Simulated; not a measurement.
# PbSe5Li2Te, PBE: a self-consistent calculation at fixed positions

Program: an electronic-structure code (development build), plane waves with its own PAW datasets. The cell is a crystal's, with a point defect. It was generated, and needn't be a real material.

## Input

Lengths are in Å, energies in eV and positions fractional. Keys for the starting density, mixing and convergence are left out.

```yaml
crystal:
  lattice:
    - [-3.60964, 3.601845, 4.286417]
    - [3.601482, -3.594197, 4.273132]
    - [3.610697, 3.595254, -4.279989]
  atoms:
    - { symbol: Pb, position: [0.039259, 0.016687, 0.007547] }
    - { symbol: Se, position: [0.538616, 0.498535, 0.052792] }
    - { symbol: Se, position: [0.452365, 0.447538, 0.578082] }
    - { symbol: Se, position: [0.559006, 0.136749, 0.964238] }
    - { symbol: Se, position: [0.86766, 0.856043, 0.4463] }
    - { symbol: Se, position: [0.170341, 0.529685, 0.031113] }
    - { symbol: Li, position: [0.753178, 0.250585, 0.49575] }
    - { symbol: Li, position: [0.272099, 0.725672, 0.458026] }
    - { symbol: Te, position: [0.170194, 0.122989, 0.485414] }
kpoints:
  mp_grid: { grid: [3, 3, 4], shift: [0.5, 0.0, 0.0] }
magnetization:
  spin_polarized: false
scf:
  occupations: { method: fermi_dirac }
  lower_state_search: "off"
hamiltonian:
  pseudopotentials: { kind: paw }
  xc: pbe
basis:
  ecutwfc: 420
```

## Result

- Free energy: -46639.4652 eV per cell, -5182.1628 eV per atom (its zero depends on the PAW datasets)
- Energy extrapolated to zero smearing: -46639.4189 eV per cell
- Valence electrons: 116
- k-points at the start of the run: 19
- Spin: not polarised

Electrons near each atom are the smooth valence density's integral over a sphere (radii in Å: Pb 1.40, Se 1.40, Li 1.40, Te 1.40). The spheres may overlap, only waves up to 11 Å⁻¹ are summed, and the values aren't ionic charges.

| Atom | Electrons |
|---|---|
| Pb 1 | 11.96 |
| Se 2 | 15.16 |
| Se 3 | 15.27 |
| Se 4 | 15.05 |
| Se 5 | 15.32 |
| Se 6 | 15.00 |
| Li 7 | 2.45 |
| Li 8 | 2.84 |
| Te 9 | 14.66 |

Long-wave Fourier components of the smooth valence density, as its integral over the cell times exp(-iG·r), in electrons:

| h k l | d, Å | Re | Im |
|---|---|---|---|
| 1 0 -1 | 5.521 | -12.4 | 8.99 |
| 1 0 0 | 5.513 | -6.89 | -12.1 |
| 0 1 0 | 5.510 | -2.93 | -12.2 |
| 0 1 -1 | 5.504 | -20.5 | -5.00 |
| 0 0 1 | 5.095 | 8.09 | -4.54 |
| 1 -1 0 | 5.094 | 38.3 | -5.18 |
| 1 1 -1 | 4.280 | 6.34 | 9.91 |
| 1 -1 -1 | 3.606 | -28.7 | 7.09 |
| 1 -1 1 | 3.599 | -25.0 | -0.43 |
| 2 0 -1 | 3.281 | 22.5 | -40.1 |
| 1 1 -2 | 3.277 | 16.1 | 34.1 |
| 1 1 0 | 3.277 | 20.0 | 24.7 |
| 0 2 -1 | 3.272 | 24.4 | -22.1 |
| 2 -1 -1 | 3.019 | 5.16 | 21.7 |

This state isn't known to be the ground state.
